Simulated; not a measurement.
# Fe2BGaGd, PBE: a self-consistent calculation at fixed positions

Program: an electronic-structure code (development build), plane waves with its own PAW datasets. The cell is a crystal's, with a point defect. It was generated, and needn't be a real material.

## Input

Lengths are in Å, energies in eV and positions fractional. Keys for the starting density, mixing and convergence are left out.

```yaml
crystal:
  lattice:
    - [0.002377, 3.787184, 0.00995]
    - [3.787966, 0.002377, 0.004899]
    - [1.888627, 1.881488, -5.051571]
  atoms:
    - { symbol: Fe, position: [0.723778, 0.25484, 0.462234] }
    - { symbol: Fe, position: [0.256214, 0.761859, 0.480625] }
    - { symbol: B, position: [0.390257, 0.353282, 0.265342] }
    - { symbol: Ga, position: [0.681542, 0.624266, 0.808088] }
    - { symbol: Gd, position: [0.995914, 0.995312, 0.02992] }
kpoints:
  mp_grid: { grid: [5, 5, 4], shift: [0.5, 0.0, 0.0] }
magnetization:
  spin_polarized: false
scf:
  occupations: { method: gaussian, width: 0.284 }
  lower_state_search: "off"
hamiltonian:
  pseudopotentials: { kind: paw }
  xc: pbe
basis:
  ecutwfc: 420
```

## Result

- Free energy: -22225.4886 eV per cell, -4445.0977 eV per atom (its zero depends on the PAW datasets)
- Energy extrapolated to zero smearing: -22224.9321 eV per cell
- Valence electrons: 66
- k-points at the start of the run: 51
- Spin: not polarised

Electrons near each atom are the smooth valence density's integral over a sphere (radii in Å: Fe 1.40, B 1.15, Ga 1.40, Gd 1.40). The spheres may overlap, only waves up to 11 Å⁻¹ are summed, and the values aren't ionic charges.

| Atom | Electrons |
|---|---|
| Fe 1 | 15.94 |
| Fe 2 | 15.87 |
| B 3 | 2.90 |
| Ga 4 | 12.43 |
| Gd 5 | 15.99 |

Long-wave Fourier components of the smooth valence density, as its integral over the cell times exp(-iG·r), in electrons:

| h k l | d, Å | Re | Im |
|---|---|---|---|
| 0 0 1 | 5.059 | -9.68 | 0.45 |
| 1 0 0 | 3.553 | 4.00 | 8.08 |
| 0 1 0 | 3.550 | 4.47 | 5.91 |
| 0 1 1 | 3.545 | -0.47 | -5.06 |
| 1 0 1 | 3.541 | 4.86 | -0.14 |
| 1 1 1 | 2.680 | -3.66 | -10.9 |
| 1 -1 0 | 2.676 | -2.59 | -5.80 |
| 0 0 2 | 2.530 | 20.1 | 9.57 |
| 1 0 -1 | 2.525 | 16.0 | 6.89 |
| 0 1 -1 | 2.522 | 13.5 | 8.71 |
| 0 1 2 | 2.516 | 12.2 | -9.65 |
| 1 0 2 | 2.512 | 2.70 | -12.2 |
| 1 1 0 | 2.374 | 24.9 | -5.85 |
| 1 -1 -1 | 2.368 | 27.7 | -6.72 |

This state isn't known to be the ground state.
